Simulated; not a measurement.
# Ag2Al6S4, a composed functional: a self-consistent calculation at fixed positions

Program: an electronic-structure code (development build), plane waves with its own PAW datasets. The cell is a known structure type with other elements put in, at an estimated volume. It was generated, and needn't be a real material.

## Input

Lengths are in Å, energies in eV and positions fractional. Keys for the starting density, mixing and convergence are left out.

```yaml
crystal:
  lattice:
    - [0.0, 0.0, 6.484229]
    - [5.99904, 0.0, 0.0]
    - [2.99952, 5.914884, -3.242115]
  atoms:
    - { symbol: Ag, position: [0.0, 0.0, 0.0] }
    - { symbol: Ag, position: [0.5, 0.0, 0.0] }
    - { symbol: Al, position: [0.25, 0.5, 0.0] }
    - { symbol: Al, position: [0.75, 0.5, 0.0] }
    - { symbol: S, position: [0.1303, 0.138, 0.2606] }
    - { symbol: S, position: [0.8697, 0.862, 0.7394] }
    - { symbol: S, position: [0.3697, 0.3986, 0.7394] }
    - { symbol: S, position: [0.6303, 0.6014, 0.2606] }
    - { symbol: Al, position: [0.4797, 0.7703, 0.4594] }
    - { symbol: Al, position: [0.0203, 0.2297, 0.5406] }
    - { symbol: Al, position: [0.5203, 0.2297, 0.5406] }
    - { symbol: Al, position: [0.9797, 0.7703, 0.4594] }
kpoints:
  mp_grid: { grid: [3, 4, 3], shift: [0.0, 0.5, 0.5] }
magnetization:
  spin_polarized: false
scf:
  occupations: { method: fermi_dirac }
  lower_state_search: "off"
hamiltonian:
  pseudopotentials: { kind: paw }
  xc: { exchange: slater, correlation: pbe }
basis:
  ecutwfc: 420
```

## Result

- Free energy: -21217.4337 eV per cell, -1768.1195 eV per atom (its zero depends on the PAW datasets)
- Energy extrapolated to zero smearing: -21217.3343 eV per cell
- Valence electrons: 80
- k-points at the start of the run: 12
- Spin: not polarised

Electrons near each atom are the smooth valence density's integral over a sphere (radii in Å: Ag 1.40, Al 1.40, S 1.32). The spheres may overlap, only waves up to 11 Å⁻¹ are summed, and the values aren't ionic charges.

| Atom | Electrons |
|---|---|
| Ag 1 | 18.32 |
| Ag 2 | 18.32 |
| Al 3 | 1.86 |
| Al 4 | 1.86 |
| S 5 | 5.44 |
| S 6 | 5.44 |
| S 7 | 5.44 |
| S 8 | 5.44 |
| Al 9 | 1.92 |
| Al 10 | 1.92 |
| Al 11 | 1.92 |
| Al 12 | 1.92 |

Long-wave Fourier components of the smooth valence density, as its integral over the cell times exp(-iG·r), in electrons:

| h k l | d, Å | Re | Im |
|---|---|---|---|
| 0 0 1 | 5.915 | 28.9 | 0.00 |
| 0 1 0 | 5.350 | 28.9 | 0.00 |
| 0 1 1 | 5.350 | 28.9 | 0.00 |
| 1 1 1 | 3.532 | -12.6 | 0.00 |
| 1 1 -1 | 3.532 | 12.7 | 0.00 |
| 1 -1 0 | 3.532 | 12.7 | 0.00 |
| 1 -1 -2 | 3.532 | -12.6 | 0.00 |
| 0 1 2 | 3.295 | 25.6 | 0.00 |
| 0 1 -1 | 3.295 | 25.6 | 0.00 |
| 2 0 -1 | 3.242 | 34.3 | 0.00 |
| 0 2 1 | 2.999 | 17.7 | 0.00 |
| 0 0 2 | 2.957 | 17.1 | 0.00 |
| 2 0 -2 | 2.843 | 24.1 | 0.00 |
| 2 0 0 | 2.843 | 24.1 | 0.00 |

This state isn't known to be the ground state.
